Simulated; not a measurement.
# Tm4Se4, PBE: a self-consistent calculation at fixed positions

Program: an electronic-structure code (development build), plane waves with its own PAW datasets. The cell is strained, with displaced atoms. It was generated, and needn't be a real material.

## Input

Lengths are in Å, energies in eV and positions fractional. Keys for the starting density, mixing and convergence are left out.

```yaml
crystal:
  lattice:
    - [-2.743387, 2.73172, 5.496623]
    - [2.770271, -2.793584, 5.540996]
    - [2.730258, 2.736081, -0.008745]
  atoms:
    - { symbol: Tm, position: [0.237887, 0.263176, 0.006466] }
    - { symbol: Tm, position: [0.243035, 0.756001, 0.512763] }
    - { symbol: Tm, position: [0.757649, 0.250267, 0.482839] }
    - { symbol: Tm, position: [0.75167, 0.745179, 0.992557] }
    - { symbol: Se, position: [0.996829, 0.007737, 0.990707] }
    - { symbol: Se, position: [0.009097, 0.496515, 0.490831] }
    - { symbol: Se, position: [0.491465, 0.012053, 0.487678] }
    - { symbol: Se, position: [0.503096, 0.496894, 0.006911] }
kpoints:
  mp_grid: { grid: [3, 3, 5], shift: [0.5, 0.5, 0.5] }
magnetization:
  spin_polarized: false
scf:
  occupations: { method: cold, width: 0.0171 }
  lower_state_search: "off"
hamiltonian:
  pseudopotentials: { kind: paw }
  xc: pbe
basis:
  ecutwfc: 420
```

## Result

- Free energy: -73535.3946 eV per cell, -9191.9243 eV per atom (its zero depends on the PAW datasets)
- Energy extrapolated to zero smearing: -73535.3992 eV per cell
- Valence electrons: 156
- k-points at the start of the run: 23
- Spin: not polarised

Electrons near each atom are the smooth valence density's integral over a sphere (radii in Å: Tm 1.40, Se 1.40). The spheres may overlap, only waves up to 11 Å⁻¹ are summed, and the values aren't ionic charges.

| Atom | Electrons |
|---|---|
| Tm 1 | 21.16 |
| Tm 2 | 21.08 |
| Tm 3 | 21.12 |
| Tm 4 | 21.05 |
| Se 5 | 15.38 |
| Se 6 | 15.42 |
| Se 7 | 15.29 |
| Se 8 | 15.32 |

Long-wave Fourier components of the smooth valence density, as the integral over the cell of the density times exp(-iG·r), in electrons:

| h k l | d, Å | Re | Im |
|---|---|---|---|
| 0 1 0 | 6.407 | -1.65 | -2.39 |
| 1 0 0 | 6.339 | 3.68 | -0.99 |
| 1 1 0 | 5.519 | -0.02 | -0.74 |
| 1 -1 0 | 3.903 | -0.06 | 1.23 |
| 0 0 1 | 3.865 | 0.15 | -1.90 |
| 1 2 0 | 3.342 | 2.04 | -0.17 |
| 0 1 -1 | 3.316 | 2.20 | -0.70 |
| 2 1 0 | 3.313 | 1.51 | 1.48 |
| 0 1 1 | 3.303 | -7.13 | 1.40 |
| 1 0 -1 | 3.301 | -1.69 | 0.48 |
| 1 0 1 | 3.299 | 1.48 | 3.17 |
| 0 2 0 | 3.204 | -19.9 | 1.12 |
| 1 1 -1 | 3.173 | -19.8 | -1.64 |
| 2 0 0 | 3.169 | -19.7 | -2.07 |

This state isn't known to be the ground state. Spin polarisation was switched off, and a magnetic state may lie much lower.
